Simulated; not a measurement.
# AgO2Fe, PBEsol with spin-orbit coupling: a self-consistent calculation at fixed positions

Program: an electronic-structure code (development build), plane waves with its own PAW datasets. The cell is strained, with displaced atoms. It was generated, and needn't be a real material.

## Input

Lengths are in Å, energies in eV and positions fractional. Keys for the starting density, mixing and convergence are left out.

```yaml
crystal:
  lattice:
    - [3.07545, -0.069173, -0.00177]
    - [-1.59763, 2.732223, -0.034004]
    - [-1.561302, 0.851652, 6.202132]
  atoms:
    - { symbol: Ag, position: [0.030258, 0.010375, 0.011016] }
    - { symbol: O, position: [0.149531, 0.865983, 0.330246] }
    - { symbol: O, position: [0.904016, 0.102813, 0.681169] }
    - { symbol: Fe, position: [0.417332, 0.460558, 0.494695], spin: 4, spin_axis: [-0.7974, 0.32375, -0.50926] }
kpoints:
  mp_grid: { grid: [7, 7, 3], shift: [0.5, 0.5, 0.5] }
magnetization:
  noncollinear: true
  spin_orbit: true
scf:
  occupations: { method: fermi_dirac, width: 0.0357 }
hamiltonian:
  pseudopotentials: { kind: paw_fr }
  xc: pbesol
basis:
  ecutwfc: 420
```

## Result

- Free energy: -13092.9111 eV per cell, -3273.2278 eV per atom (its zero depends on the PAW datasets)
- Energy extrapolated to zero smearing: -13092.9079 eV per cell
- Valence electrons: 47
- k-points at the start of the run: 147
- Spin: spinor wavefunctions
- Total spin moment of the cell: about (0.0, -0.3, -4.9) μB

Electrons near each atom are the smooth valence density's integral over a sphere (radii in Å: Ag 1.40, O 0.95, Fe 1.40). The spheres may overlap, only waves up to 11 Å⁻¹ are summed, and the values aren't ionic charges. The spin moments are the program's own, under a smooth weight round each atom that overlaps its neighbours', so an atom can show some of a neighbour's spin and they needn't add up to the total.

| Atom | Electrons | Spin moment (x, y, z), μB |
|---|---|---|
| Ag 1 | 18.20 | 0.00, -0.01, -0.10 |
| O 2 | 5.69 | 0.00, -0.04, -0.71 |
| O 3 | 5.62 | -0.01, -0.04, -0.65 |
| Fe 4 | 15.75 | 0.00, -0.22, -3.79 |

Long-wave Fourier components of the smooth valence density, as its integral over the cell times exp(-iG·r), in electrons:

| h k l | d, Å | Re | Im |
|---|---|---|---|
| 0 0 1 | 6.211 | -2.49 | -1.45 |
| 0 0 2 | 3.106 | 18.8 | -0.65 |
| 1 -1 -1 | 2.690 | 8.22 | -4.76 |
| 0 1 0 | 2.677 | 7.28 | -2.72 |
| 1 -1 0 | 2.621 | 21.5 | 1.25 |
| 1 0 0 | 2.589 | 7.65 | -8.18 |
| 0 1 1 | 2.571 | 22.9 | 1.47 |
| 1 0 -1 | 2.531 | 22.0 | 3.11 |
| 0 1 -1 | 2.360 | 12.8 | 1.19 |
| 1 -1 -2 | 2.339 | 13.5 | 3.29 |
| 1 0 1 | 2.269 | 10.9 | 3.76 |
| 1 -1 1 | 2.211 | -5.30 | -2.74 |
| 1 0 -2 | 2.158 | -5.28 | -3.76 |
| 0 1 2 | 2.157 | -5.95 | -4.82 |

This state isn't known to be the ground state.
